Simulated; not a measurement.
# Rh2As, r2SCAN: a self-consistent calculation at fixed positions

Program: an electronic-structure code (development build), plane waves with its own PAW datasets. The cell is a known structure type with other elements put in, then strained and with its atoms displaced. It was generated, and needn't be a real material.

## Input

Lengths are in Å, energies in eV and positions fractional. Keys for the starting density, mixing and convergence are left out.

```yaml
crystal:
  lattice:
    - [-0.009983, 2.80876, 2.812672]
    - [2.809558, -0.007172, 2.809861]
    - [2.808387, 2.804778, -0.006001]
  atoms:
    - { symbol: Rh, position: [0.254044, 0.276604, 0.235909] }
    - { symbol: Rh, position: [0.709321, 0.722994, 0.768719] }
    - { symbol: As, position: [0.969693, 0.029528, 0.010408] }
kpoints:
  mp_grid: { grid: [6, 6, 6], shift: [0.5, 0.5, 0.0] }
magnetization:
  spin_polarized: false
scf:
  occupations: { method: fermi_dirac }
  lower_state_search: "off"
hamiltonian:
  pseudopotentials: { kind: paw }
  xc: r2scan
basis:
  ecutwfc: 500
```

## Result

- Free energy: -17696.1249 eV per cell, -5898.7083 eV per atom (its zero depends on the PAW datasets)
- Energy extrapolated to zero smearing: -17696.1035 eV per cell
- Valence electrons: 49
- k-points at the start of the run: 108
- Spin: not polarised

Electrons near each atom are the smooth valence density's integral over a sphere (radii in Å: Rh 1.40, As 1.40). The spheres may overlap, only waves up to 11 Å⁻¹ are summed, and the values aren't ionic charges.

| Atom | Electrons |
|---|---|
| Rh 1 | 16.63 |
| Rh 2 | 16.66 |
| As 3 | 14.97 |

Long-wave Fourier components of the smooth valence density, as the integral over the cell of the density times exp(-iG·r), in electrons:

| h k l | d, Å | Re | Im |
|---|---|---|---|
| 1 0 0 | 3.255 | 7.13 | 1.62 |
| 0 1 0 | 3.250 | 6.47 | -1.94 |
| 0 0 1 | 3.248 | 12.9 | -0.72 |
| 1 1 1 | 3.239 | 15.1 | -0.15 |
| 1 1 0 | 2.814 | -9.57 | -2.21 |
| 0 1 1 | 2.814 | -10.9 | -2.15 |
| 1 0 1 | 2.810 | -10.6 | -0.82 |
| 1 0 -1 | 1.993 | 19.7 | 3.47 |
| 1 -1 0 | 1.992 | 19.8 | 4.11 |
| 0 1 -1 | 1.990 | 19.8 | -0.64 |
| 2 1 1 | 1.988 | 19.2 | 3.59 |
| 1 2 1 | 1.987 | 19.1 | -0.46 |
| 1 1 2 | 1.984 | 20.1 | 0.25 |
| 1 -1 -1 | 1.700 | 6.05 | 2.64 |

This state isn't known to be the ground state.
